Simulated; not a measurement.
# C6Sc2Al6, r2SCAN: a self-consistent calculation at fixed positions

Program: an electronic-structure code (development build), plane waves with its own PAW datasets. The cell is strained, with displaced atoms. It was generated, and needn't be a real material.

## Input

Lengths are in Å, energies in eV and positions fractional. Keys for the starting density, mixing and convergence are left out.

```yaml
crystal:
  lattice:
    - [3.373899, -0.041116, 0.003396]
    - [-1.722557, 2.902278, 0.012307]
    - [0.016979, 0.08086, 16.914153]
  atoms:
    - { symbol: C, position: [0.345135, 0.738162, 0.257017] }
    - { symbol: C, position: [0.613469, 0.293112, 0.751861] }
    - { symbol: C, position: [0.321165, 0.771581, 0.582486] }
    - { symbol: C, position: [0.660291, 0.411789, 0.085137] }
    - { symbol: C, position: [0.330962, 0.703314, 0.918014] }
    - { symbol: C, position: [0.721429, 0.389717, 0.425055] }
    - { symbol: Sc, position: [0.031946, 0.038687, 0.010798] }
    - { symbol: Sc, position: [0.975076, 0.930084, 0.514186] }
    - { symbol: Al, position: [0.412394, 0.663857, 0.134201] }
    - { symbol: Al, position: [0.646039, 0.375871, 0.631737] }
    - { symbol: Al, position: [0.310189, 0.60296, 0.365108] }
    - { symbol: Al, position: [0.680421, 0.468779, 0.866583] }
    - { symbol: Al, position: [0.335453, 0.713407, 0.746566] }
    - { symbol: Al, position: [0.70112, 0.255589, 0.233137] }
kpoints:
  mp_grid: { grid: [6, 6, 1], shift: [0.5, 0.0, 0.0] }
magnetization:
  spin_polarized: false
scf:
  occupations: { method: fermi_dirac }
  lower_state_search: "off"
hamiltonian:
  pseudopotentials: { kind: paw }
  xc: r2scan
basis:
  ecutwfc: 500
```

## Result

- Free energy: -9031.7732 eV per cell, -645.1267 eV per atom (its zero depends on the PAW datasets)
- Energy extrapolated to zero smearing: -9031.7538 eV per cell
- Valence electrons: 64
- k-points at the start of the run: 18
- Spin: not polarised

Electrons near each atom are the smooth valence density's integral over a sphere (radii in Å: C 1.06, Sc 1.40, Al 1.40). The spheres may overlap, only waves up to 11 Å⁻¹ are summed, and the values aren't ionic charges.

| Atom | Electrons |
|---|---|
| C 1 | 4.30 |
| C 2 | 4.23 |
| C 3 | 4.05 |
| C 4 | 4.03 |
| C 5 | 3.81 |
| C 6 | 3.78 |
| Sc 7 | 9.82 |
| Sc 8 | 10.19 |
| Al 9 | 3.20 |
| Al 10 | 2.89 |
| Al 11 | 2.71 |
| Al 12 | 2.74 |
| Al 13 | 3.18 |
| Al 14 | 3.47 |

Long-wave Fourier components of the smooth valence density, as its integral over the cell times exp(-iG·r), in electrons:

| h k l | d, Å | Re | Im |
|---|---|---|---|
| 0 0 1 | 16.913 | -0.01 | 0.29 |
| 0 0 2 | 8.457 | 14.5 | -3.51 |
| 0 0 3 | 5.638 | -0.69 | 0.61 |
| 0 0 4 | 4.228 | 13.4 | -4.63 |
| 0 0 5 | 3.383 | -0.40 | 0.63 |
| 1 -1 0 | 2.943 | 3.05 | -4.20 |
| 1 -1 -1 | 2.901 | 0.81 | 2.88 |
| 1 -1 1 | 2.898 | 3.49 | 2.28 |
| 0 1 0 | 2.881 | 5.09 | 3.44 |
| 1 0 0 | 2.880 | 3.52 | -0.46 |
| 0 1 1 | 2.845 | 0.23 | -2.75 |
| 1 0 1 | 2.843 | -0.81 | -2.74 |
| 1 0 -1 | 2.836 | -1.19 | -1.56 |
| 0 1 -1 | 2.836 | -1.54 | -4.97 |

This state isn't known to be the ground state.
